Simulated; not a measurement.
# Pb2Ti2O6, r2SCAN +U: a self-consistent calculation at fixed positions

Program: an electronic-structure code (development build), plane waves with its own PAW datasets. The cell matches entry 2107532 of the Crystallography Open Database, at 0.989 times its volume per atom.

## Input

Lengths are in Å, energies in eV and positions fractional. Keys for the starting density, mixing and convergence are left out.

```yaml
crystal:
  lattice:
    - [3.95269947, 0.0, 0.0]
    - [0.0, 3.95269947, 0.0]
    - [0.0, 0.0, 7.90539894]
  atoms:
    - { symbol: Pb, position: [0.0, 0.0, 0.0] }
    - { symbol: Pb, position: [0.0, 0.0, 0.5] }
    - { symbol: Ti, position: [0.5, 0.5, 0.25] }
    - { symbol: Ti, position: [0.5, 0.5, 0.75] }
    - { symbol: O, position: [0.0, 0.5, 0.25] }
    - { symbol: O, position: [0.0, 0.5, 0.75] }
    - { symbol: O, position: [0.5, 0.0, 0.25] }
    - { symbol: O, position: [0.5, 0.0, 0.75] }
    - { symbol: O, position: [0.5, 0.5, 0.0] }
    - { symbol: O, position: [0.5, 0.5, 0.5] }
kpoints:
  mp_grid: { grid: [5, 5, 3], shift: [0.5, 0.5, 0.5] }
magnetization:
  spin_polarized: false
scf:
  occupations: { method: gaussian, width: 0.0283 }
hamiltonian:
  pseudopotentials: { kind: paw }
  xc: r2scan
  hubbard:
    projectors: all-electron-ortho-atomic
    sites: [{ species: Ti, l: d, u_eff: 5.24 }]
basis:
  ecutwfc: 500
```

## Result

- Free energy: -32263.0149 eV per cell, -3226.3015 eV per atom (its zero depends on the PAW datasets)
- Energy extrapolated to zero smearing: -32263.0149 eV per cell
- Valence electrons: 88
- k-points at the start of the run: 12
- Spin: not polarised

Electrons near each atom are the smooth valence density's integral over a sphere (radii in Å: Pb 1.40, Ti 1.40, O 0.95). The spheres may overlap, only waves up to 11 Å⁻¹ are summed, and the values aren't ionic charges.

| Atom | Electrons |
|---|---|
| Pb 1 | 11.77 |
| Pb 2 | 11.77 |
| Ti 3 | 11.66 |
| Ti 4 | 11.66 |
| O 5 | 5.76 |
| O 6 | 5.76 |
| O 7 | 5.76 |
| O 8 | 5.76 |
| O 9 | 5.76 |
| O 10 | 5.76 |

Eigenvalues of the Hubbard occupation matrices (for one spin):

- Ti 3 3d: 0.14 0.14 0.14 0.28 0.29
- Ti 4 3d: 0.14 0.14 0.14 0.28 0.29

Long-wave Fourier components of the smooth valence density, as its integral over the cell times exp(-iG·r), in electrons:

| h k l | d, Å | Re | Im |
|---|---|---|---|
| 0 0 2 | 3.953 | -8.52 | 0.00 |
| 0 1 0 | 3.953 | -8.52 | 0.00 |
| 1 0 0 | 3.953 | -8.52 | 0.00 |
| 0 1 2 | 2.795 | 18.4 | 0.00 |
| 0 1 -2 | 2.795 | 18.4 | 0.00 |
| 1 0 2 | 2.795 | 18.4 | 0.00 |
| 1 0 -2 | 2.795 | 18.4 | 0.00 |
| 1 1 0 | 2.795 | 18.4 | 0.00 |
| 1 -1 0 | 2.795 | 18.4 | 0.00 |
| 1 1 2 | 2.282 | 21.4 | 0.00 |
| 1 1 -2 | 2.282 | 21.4 | 0.00 |
| 1 -1 2 | 2.282 | 21.4 | 0.00 |
| 1 -1 -2 | 2.282 | 21.4 | 0.00 |
| 0 0 4 | 1.976 | 35.8 | 0.00 |

This state isn't known to be the ground state.
